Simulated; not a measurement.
# TlS2, a composed functional: a self-consistent calculation at fixed positions

Program: an electronic-structure code (development build), plane waves with its own PAW datasets. The cell is a crystal's, with a point defect. It was generated, and needn't be a real material.

## Input

Lengths are in Å, energies in eV and positions fractional. Keys for the starting density, mixing and convergence are left out.

```yaml
crystal:
  lattice:
    - [2.055019, 3.56547, 0.009275]
    - [-2.062781, 3.569951, 0.004238]
    - [0.011534, -2.364614, 7.335057]
  atoms:
    - { symbol: Tl, position: [0.525691, 0.476373, 0.498288] }
    - { symbol: S, position: [0.260808, 0.301565, 0.786844] }
    - { symbol: S, position: [0.783127, 0.707507, 0.21489] }
kpoints:
  mp_grid: { grid: [3, 3, 2], shift: [0, 0, 0] }
magnetization:
  spin_polarized: false
scf:
  occupations: { method: fermi_dirac }
hamiltonian:
  pseudopotentials: { kind: paw }
  xc: { preset: r2scan0, exx: 0.22 }
basis:
  ecutwfc: 500
```

## Result

The hybrid ran on the mesh above. Its free energy and density were then corrected to a 5×5×3 mesh, by adding the change that an r2SCAN run showed between the two meshes.

- Free energy: -13263.6644 eV per cell, -4421.2215 eV per atom (its zero depends on the PAW datasets)
- Valence electrons: 25
- k-points at the start of the run: 10
- Spin: not polarised

Electrons near each atom are the smooth valence density's integral over a sphere (radii in Å: Tl 1.40, S 1.32). The spheres may overlap, only waves up to 11 Å⁻¹ are summed, and the values aren't ionic charges.

| Atom | Electrons |
|---|---|
| Tl 1 | 10.96 |
| S 2 | 4.82 |
| S 3 | 4.83 |

Long-wave Fourier components of the smooth valence density, as its integral over the cell times exp(-iG·r), in electrons:

| h k l | d, Å | Re | Im |
|---|---|---|---|
| 0 0 1 | 7.340 | -8.97 | -0.13 |
| 0 0 2 | 3.670 | 2.08 | 0.24 |
| 0 1 0 | 3.524 | -9.71 | -1.11 |
| 1 1 -1 | 3.520 | -7.91 | 0.19 |
| 1 0 0 | 3.520 | -7.36 | 1.21 |
| 1 1 0 | 3.398 | 1.83 | 0.91 |
| 0 1 -1 | 3.396 | 1.64 | 1.21 |
| 1 0 -1 | 3.386 | 1.80 | -0.55 |
| 1 0 1 | 2.997 | 11.7 | -1.75 |
| 0 1 1 | 2.995 | 11.1 | 0.96 |
| 1 1 -2 | 2.989 | 11.7 | -0.98 |
| 1 1 1 | 2.777 | -8.06 | 0.32 |
| 0 1 -2 | 2.773 | -6.79 | -0.80 |
| 1 0 -2 | 2.765 | -8.19 | 1.40 |

This state isn't known to be the ground state.
